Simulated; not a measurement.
# K2AlI5, PBE: a self-consistent calculation at fixed positions

Program: an electronic-structure code (development build), plane waves with its own PAW datasets. The cell is a known structure type with other elements put in, then strained and with its atoms displaced. It was generated, and needn't be a real material.

## Input

Lengths are in Å, energies in eV and positions fractional. Keys for the starting density, mixing and convergence are left out.

```yaml
crystal:
  lattice:
    - [7.827312, -0.146397, 0.035894]
    - [-0.146397, 7.963457, -0.026246]
    - [0.022259, -0.016276, 4.842272]
  atoms:
    - { symbol: K, position: [0.996642, 0.485794, 0.490638] }
    - { symbol: K, position: [0.489438, 0.016464, 0.488153] }
    - { symbol: Al, position: [0.013323, 0.980252, 0.002168] }
    - { symbol: I, position: [0.997991, 0.977245, 0.526493] }
    - { symbol: I, position: [0.238248, 0.206498, 0.987415] }
    - { symbol: I, position: [0.770618, 0.215844, 0.968819] }
    - { symbol: I, position: [0.765412, 0.801668, 0.010498] }
    - { symbol: I, position: [0.177673, 0.772293, 0.996172] }
kpoints:
  mp_grid: { grid: [3, 3, 4], shift: [0.5, 0.5, 0.0] }
magnetization:
  spin_polarized: false
scf:
  occupations: { method: fermi_dirac, width: 0.1177 }
  lower_state_search: "off"
hamiltonian:
  pseudopotentials: { kind: paw }
  xc: pbe
basis:
  ecutwfc: 420
```

## Result

- Free energy: -41180.0781 eV per cell, -5147.5098 eV per atom (its zero depends on the PAW datasets)
- Energy extrapolated to zero smearing: -41180.0780 eV per cell
- Valence electrons: 106
- k-points at the start of the run: 19
- Spin: not polarised

Electrons near each atom are the smooth valence density's integral over a sphere (radii in Å: K 1.40, Al 1.40, I 1.40). The spheres may overlap, only waves up to 11 Å⁻¹ are summed, and the values aren't ionic charges.

| Atom | Electrons |
|---|---|
| K 1 | 7.80 |
| K 2 | 7.81 |
| Al 3 | 3.42 |
| I 4 | 15.46 |
| I 5 | 15.25 |
| I 6 | 15.20 |
| I 7 | 15.32 |
| I 8 | 15.44 |

Long-wave Fourier components of the smooth valence density, as its integral over the cell times exp(-iG·r), in electrons:

| h k l | d, Å | Re | Im |
|---|---|---|---|
| 0 1 0 | 7.959 | 32.5 | 0.90 |
| 1 0 0 | 7.823 | 29.4 | 1.16 |
| 1 -1 0 | 5.686 | 4.35 | -5.86 |
| 1 1 0 | 5.479 | 2.91 | 8.36 |
| 0 0 1 | 4.842 | 28.9 | 4.49 |
| 0 1 -1 | 4.149 | -2.84 | -2.77 |
| 1 0 1 | 4.134 | -2.41 | 3.65 |
| 0 1 1 | 4.125 | 4.14 | 2.35 |
| 1 0 -1 | 4.101 | -1.62 | -1.66 |
| 0 2 0 | 3.980 | -18.8 | 2.93 |
| 2 0 0 | 3.912 | -18.3 | -4.84 |
| 1 -1 1 | 3.707 | 3.21 | -0.03 |
| 1 -1 -1 | 3.666 | 3.29 | -0.96 |
| 1 1 1 | 3.632 | 2.02 | 9.13 |

This state isn't known to be the ground state.
